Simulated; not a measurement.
# NiEuO2, a composed functional: a self-consistent calculation at fixed positions

Program: an electronic-structure code (development build), plane waves with its own PAW datasets. The cell is a known structure type with other elements put in, then strained and with its atoms displaced. It was generated, and needn't be a real material.

## Input

Lengths are in Å, energies in eV and positions fractional. Keys for the starting density, mixing and convergence are left out.

```yaml
crystal:
  lattice:
    - [1.614403, 2.698957, -0.015116]
    - [-1.621745, 2.703196, 0.027161]
    - [-0.074554, -1.788047, 5.837202]
  atoms:
    - { symbol: Ni, position: [0.47141, 0.55507, 0.524145] }
    - { symbol: Eu, position: [0.987913, 0.022701, 0.008608] }
    - { symbol: O, position: [0.335877, 0.264581, 0.728575] }
    - { symbol: O, position: [0.826792, 0.721097, 0.226172] }
kpoints:
  mp_grid: { grid: [7, 6, 3], shift: [0.5, 0.5, 0.5] }
magnetization:
  spin_polarized: false
scf:
  occupations: { method: fermi_dirac }
  lower_state_search: standard
hamiltonian:
  pseudopotentials: { kind: paw }
  xc: { exchange: r2scan, correlation: pbesol }
basis:
  ecutwfc: 500
```

## Result

- Free energy: -15775.0578 eV per cell, -3943.7644 eV per atom (its zero depends on the PAW datasets)
- Energy extrapolated to zero smearing: -15774.9660 eV per cell
- Valence electrons: 47
- k-points at the start of the run: 63
- Spin: not polarised

Electrons near each atom are the smooth valence density's integral over a sphere (radii in Å: Ni 1.38, Eu 1.40, O 0.95). The spheres may overlap, only waves up to 11 Å⁻¹ are summed, and the values aren't ionic charges.

| Atom | Electrons |
|---|---|
| Ni 1 | 17.33 |
| Eu 2 | 15.12 |
| O 3 | 5.70 |
| O 4 | 5.77 |

Long-wave Fourier components of the smooth valence density, as its integral over the cell times exp(-iG·r), in electrons:

| h k l | d, Å | Re | Im |
|---|---|---|---|
| 0 0 1 | 5.840 | -2.14 | 1.75 |
| 0 0 2 | 2.920 | 13.6 | -7.56 |
| 0 1 0 | 2.755 | -4.64 | 3.12 |
| 1 0 0 | 2.730 | -4.14 | -1.48 |
| 1 1 -1 | 2.668 | -3.21 | -0.71 |
| 1 0 -1 | 2.659 | 14.0 | 10.3 |
| 0 1 -1 | 2.630 | 12.8 | -2.41 |
| 1 1 0 | 2.584 | 13.6 | 0.97 |
| 0 1 1 | 2.373 | 25.2 | -5.81 |
| 1 0 1 | 2.321 | 25.9 | -2.14 |
| 1 1 -2 | 2.295 | 24.1 | -2.98 |
| 1 0 -2 | 2.196 | -3.40 | -4.14 |
| 0 1 -2 | 2.151 | -4.01 | 0.03 |
| 1 1 1 | 2.144 | -5.28 | 3.14 |

This state isn't known to be the ground state.
